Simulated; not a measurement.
# SnLuAg, PBE with spin-orbit coupling: a self-consistent calculation at fixed positions

Program: an electronic-structure code (development build), plane waves with its own PAW datasets. The cell is a known structure type with other elements put in, at an estimated volume. It was generated, and needn't be a real material.

## Input

Lengths are in Å, energies in eV and positions fractional. Keys for the starting density, mixing and convergence are left out.

```yaml
crystal:
  lattice:
    - [0.0, 3.302172, 3.302172]
    - [3.302172, 0.0, 3.302172]
    - [3.302172, 3.302172, 0.0]
  atoms:
    - { symbol: Sn, position: [0.0, 0.0, 0.0] }
    - { symbol: Lu, position: [0.5, 0.5, 0.5] }
    - { symbol: Ag, position: [0.25, 0.25, 0.25] }
kpoints:
  mp_grid: { grid: [5, 5, 5], shift: [0.0, 0.0, 0.0] }
magnetization:
  noncollinear: true
  spin_orbit: true
scf:
  occupations: { method: gaussian, width: 0.021 }
hamiltonian:
  pseudopotentials: { kind: paw_fr }
  xc: pbe
basis:
  ecutwfc: 420
```

## Result

- Free energy: -28370.1594 eV per cell, -9456.7198 eV per atom (its zero depends on the PAW datasets)
- Energy extrapolated to zero smearing: -28370.1591 eV per cell
- Valence electrons: 58
- k-points at the start of the run: 10
- Spin: spinor wavefunctions, with every site's spin moment under 0.01 μB

Electrons near each atom are the smooth valence density's integral over a sphere (radii in Å: Sn 1.40, Lu 1.40, Ag 1.40). The spheres may overlap, only waves up to 11 Å⁻¹ are summed, and the values aren't ionic charges.

| Atom | Electrons |
|---|---|
| Sn 1 | 12.34 |
| Lu 2 | 22.85 |
| Ag 3 | 18.31 |

Long-wave Fourier components of the smooth valence density, as the integral over the cell of the density times exp(-iG·r), in electrons:

| h k l | d, Å | Re | Im |
|---|---|---|---|
| 0 0 1 | 3.813 | -9.52 | -14.6 |
| 0 1 0 | 3.813 | -9.52 | -14.6 |
| 1 0 0 | 3.813 | -9.52 | -14.6 |
| 1 1 1 | 3.813 | -9.52 | 14.6 |
| 0 1 1 | 3.302 | 13.4 | 0.00 |
| 1 0 1 | 3.302 | 13.4 | 0.00 |
| 1 1 0 | 3.302 | 13.4 | 0.00 |
| 1 2 1 | 2.335 | 30.7 | 0.00 |
| 2 1 1 | 2.335 | 30.7 | 0.00 |
| 0 1 -1 | 2.335 | 30.7 | 0.00 |
| 1 0 -1 | 2.335 | 30.7 | 0.00 |
| 1 1 2 | 2.335 | 30.7 | 0.00 |
| 1 -1 0 | 2.335 | 30.7 | 0.00 |
| 1 1 -1 | 1.991 | -7.38 | -8.16 |

This state isn't known to be the ground state.
